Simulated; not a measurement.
# Y2Se6Ag2Ba2, PBE with spin-orbit coupling: a self-consistent calculation at fixed positions

Program: an electronic-structure code (development build), plane waves with its own PAW datasets. The cell matches entry 1509225 of the Crystallography Open Database, at 0.984 times its volume per atom.

## Input

Lengths are in Å, energies in eV and positions fractional. Keys for the starting density, mixing and convergence are left out.

```yaml
crystal:
  lattice:
    - [4.215928, 0.0, 0.0]
    - [2.107964, -6.976819, 0.0]
    - [0.0, 0.0, -10.578111]
  atoms:
    - { symbol: "Y", position: [0.0, 0.0, 0.0] }
    - { symbol: "Y", position: [0.0, 0.0, 0.5] }
    - { symbol: Se, position: [0.63717, 0.72566, 0.95087] }
    - { symbol: Se, position: [0.36283, 0.27434, 0.45087] }
    - { symbol: Se, position: [0.36283, 0.27434, 0.04913] }
    - { symbol: Se, position: [0.63717, 0.72566, 0.54913] }
    - { symbol: Ag, position: [0.53155, 0.9369, 0.75] }
    - { symbol: Ag, position: [0.46845, 0.0631, 0.25] }
    - { symbol: Se, position: [0.0787, 0.8426, 0.25] }
    - { symbol: Se, position: [0.9213, 0.1574, 0.75] }
    - { symbol: Ba, position: [0.24967, 0.50066, 0.75] }
    - { symbol: Ba, position: [0.75033, 0.49934, 0.25] }
kpoints:
  mp_grid: { grid: [5, 3, 2], shift: [0.0, 0.0, 0.5] }
magnetization:
  noncollinear: true
  spin_orbit: true
scf:
  occupations: { method: fermi_dirac }
hamiltonian:
  pseudopotentials: { kind: paw_fr }
  xc: pbe
basis:
  ecutwfc: 420
```

## Result

- Free energy: -67627.3252 eV per cell, -5635.6104 eV per atom (its zero depends on the PAW datasets)
- Energy extrapolated to zero smearing: -67627.3251 eV per cell
- Valence electrons: 176
- k-points at the start of the run: 8
- Spin: spinor wavefunctions, with every site's spin moment under 0.01 μB

Electrons near each atom are the smooth valence density's integral over a sphere (radii in Å: Y 1.40, Se 1.40, Ag 1.40, Ba 1.40). The spheres may overlap, only waves up to 11 Å⁻¹ are summed, and the values aren't ionic charges.

| Atom | Electrons |
|---|---|
| Y 1 | 8.79 |
| Y 2 | 8.79 |
| Se 3 | 15.13 |
| Se 4 | 15.13 |
| Se 5 | 15.13 |
| Se 6 | 15.13 |
| Ag 7 | 18.22 |
| Ag 8 | 18.22 |
| Se 9 | 15.22 |
| Se 10 | 15.22 |
| Ba 11 | 7.36 |
| Ba 12 | 7.36 |

Long-wave Fourier components of the smooth valence density, as its integral over the cell times exp(-iG·r), in electrons:

| h k l | d, Å | Re | Im |
|---|---|---|---|
| 0 1 0 | 6.977 | 42.2 | 0.00 |
| 0 1 1 | 5.824 | -6.34 | 0.00 |
| 0 1 -1 | 5.824 | 6.34 | 0.00 |
| 0 0 2 | 5.289 | -12.0 | 0.00 |
| 0 1 2 | 4.215 | -23.7 | 0.00 |
| 0 1 -2 | 4.215 | -23.7 | 0.00 |
| 1 0 0 | 4.036 | -26.4 | 0.00 |
| 1 1 0 | 4.036 | -26.4 | 0.00 |
| 1 0 1 | 3.771 | -19.4 | 0.00 |
| 1 0 -1 | 3.771 | 19.4 | 0.00 |
| 1 1 1 | 3.771 | 19.4 | 0.00 |
| 1 1 -1 | 3.771 | -19.4 | 0.00 |
| 0 2 0 | 3.488 | -14.8 | 0.00 |
| 0 2 1 | 3.313 | 6.51 | 0.00 |

This state isn't known to be the ground state.
